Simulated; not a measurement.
# Sn2Lu2Hg2, PBE: a self-consistent calculation at fixed positions

Program: an electronic-structure code (development build), plane waves with its own PAW datasets. The cell is a known structure type with other elements put in, at an estimated volume. It was generated, and needn't be a real material.

## Input

Lengths are in Å, energies in eV and positions fractional. Keys for the starting density, mixing and convergence are left out.

```yaml
crystal:
  lattice:
    - [4.779795, 0.0, 0.0]
    - [-2.389897, 4.139426, 0.0]
    - [0.0, 0.0, 7.457924]
  atoms:
    - { symbol: Sn, position: [0.3333, 0.6667, 0.279] }
    - { symbol: Sn, position: [0.6666, 0.3333, 0.779] }
    - { symbol: Lu, position: [0.0, 0.0, 0.0] }
    - { symbol: Lu, position: [0.0, 0.0, 0.5] }
    - { symbol: Hg, position: [0.3333, 0.6667, 0.685] }
    - { symbol: Hg, position: [0.6666, 0.3333, 0.185] }
kpoints:
  mp_grid: { grid: [4, 4, 3], shift: [0.0, 0.0, 0.5] }
magnetization:
  spin_polarized: false
scf:
  occupations: { method: gaussian, width: 0.282 }
  lower_state_search: "off"
hamiltonian:
  pseudopotentials: { kind: paw }
  xc: pbe
basis:
  ecutwfc: 420
```

## Result

- Free energy: -69141.8833 eV per cell, -11523.6472 eV per atom (its zero depends on the PAW datasets)
- Energy extrapolated to zero smearing: -69141.8102 eV per cell
- Valence electrons: 118
- k-points at the start of the run: 17
- Spin: not polarised

Electrons near each atom are the smooth valence density's integral over a sphere (radii in Å: Sn 1.40, Lu 1.40, Hg 1.40). The spheres may overlap, only waves up to 11 Å⁻¹ are summed, and the values aren't ionic charges.

| Atom | Electrons |
|---|---|
| Sn 1 | 12.35 |
| Sn 2 | 12.35 |
| Lu 3 | 22.78 |
| Lu 4 | 22.78 |
| Hg 5 | 18.75 |
| Hg 6 | 18.75 |

Long-wave Fourier components of the smooth valence density, as its integral over the cell times exp(-iG·r), in electrons:

| h k l | d, Å | Re | Im |
|---|---|---|---|
| 0 1 0 | 4.139 | 14.3 | 0.00 |
| 1 0 0 | 4.139 | 14.3 | -0.01 |
| 1 -1 0 | 4.139 | 14.3 | -0.01 |
| 0 0 2 | 3.729 | 0.22 | -14.4 |
| 0 1 1 | 3.619 | -6.67 | -12.8 |
| 0 1 -1 | 3.619 | 6.67 | -12.8 |
| 1 0 1 | 3.619 | 6.66 | 12.8 |
| 1 0 -1 | 3.619 | -6.67 | 12.8 |
| 1 -1 1 | 3.619 | -6.66 | -12.8 |
| 1 -1 -1 | 3.619 | 6.67 | -12.8 |
| 0 1 2 | 2.771 | 47.5 | 5.75 |
| 0 1 -2 | 2.771 | 47.5 | -5.75 |
| 1 0 2 | 2.771 | 47.5 | 5.76 |
| 1 0 -2 | 2.771 | 47.5 | -5.75 |

This state isn't known to be the ground state.
